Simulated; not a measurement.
# Ni4Dy4Sn4, PBE: a self-consistent calculation at fixed positions

Program: an electronic-structure code (development build), plane waves with its own PAW datasets. The cell is strained, with displaced atoms. It was generated, and needn't be a real material.

## Input

Lengths are in Å, energies in eV and positions fractional. Keys for the starting density, mixing and convergence are left out.

```yaml
crystal:
  lattice:
    - [7.076653, -0.005672, -0.000545]
    - [-0.003549, 4.433242, 0.003497]
    - [-0.000586, 0.006011, 7.603923]
  atoms:
    - { symbol: Ni, position: [0.197177, 0.274006, 0.111689] }
    - { symbol: Ni, position: [0.261074, 0.831934, 0.617631] }
    - { symbol: Ni, position: [0.709255, 0.251948, 0.407266] }
    - { symbol: Ni, position: [0.79226, 0.809654, 0.879757] }
    - { symbol: Dy, position: [0.000718, 0.232299, 0.682605] }
    - { symbol: Dy, position: [0.470839, 0.692278, 0.234758] }
    - { symbol: Dy, position: [0.454807, 0.290237, 0.783593] }
    - { symbol: Dy, position: [0.033654, 0.759387, 0.296258] }
    - { symbol: Sn, position: [0.26557, 0.254613, 0.439269] }
    - { symbol: Sn, position: [0.166165, 0.728094, 0.922375] }
    - { symbol: Sn, position: [0.786583, 0.222957, 0.074089] }
    - { symbol: Sn, position: [0.727081, 0.745965, 0.591247] }
kpoints:
  mp_grid: { grid: [3, 4, 3], shift: [0.0, 0.5, 0.5] }
magnetization:
  spin_polarized: false
scf:
  occupations: { method: fermi_dirac }
  lower_state_search: "off"
hamiltonian:
  pseudopotentials: { kind: paw }
  xc: pbe
basis:
  ecutwfc: 420
```

## Result

- Free energy: -89867.0741 eV per cell, -7488.9228 eV per atom (its zero depends on the PAW datasets)
- Energy extrapolated to zero smearing: -89865.5389 eV per cell
- Valence electrons: 208
- k-points at the start of the run: 18
- Spin: not polarised

Electrons near each atom are the smooth valence density's integral over a sphere (radii in Å: Ni 1.38, Dy 1.40, Sn 1.40). The spheres may overlap, only waves up to 11 Å⁻¹ are summed, and the values aren't ionic charges.

| Atom | Electrons |
|---|---|
| Ni 1 | 17.72 |
| Ni 2 | 17.94 |
| Ni 3 | 17.57 |
| Ni 4 | 17.88 |
| Dy 5 | 18.17 |
| Dy 6 | 17.94 |
| Dy 7 | 17.96 |
| Dy 8 | 18.04 |
| Sn 9 | 12.77 |
| Sn 10 | 12.58 |
| Sn 11 | 12.41 |
| Sn 12 | 12.60 |

Long-wave Fourier components of the smooth valence density, as its integral over the cell times exp(-iG·r), in electrons:

| h k l | d, Å | Re | Im |
|---|---|---|---|
| 0 0 1 | 7.604 | -8.53 | 4.06 |
| 1 0 0 | 7.077 | 11.3 | -11.1 |
| 1 0 -1 | 5.181 | 8.38 | -1.75 |
| 1 0 1 | 5.180 | 1.14 | 2.89 |
| 0 1 0 | 4.433 | 3.88 | -3.39 |
| 0 1 1 | 3.833 | -3.70 | 14.0 |
| 0 1 -1 | 3.827 | -5.25 | -8.56 |
| 0 0 2 | 3.802 | -16.7 | -2.61 |
| 1 -1 0 | 3.760 | 11.2 | 0.63 |
| 1 1 0 | 3.754 | 11.0 | 8.28 |
| 2 0 0 | 3.538 | -30.7 | -4.88 |
| 1 -1 -1 | 3.372 | 5.09 | 1.25 |
| 1 -1 1 | 3.368 | 19.5 | 20.6 |
| 1 1 1 | 3.368 | -12.6 | 5.24 |

This state isn't known to be the ground state.
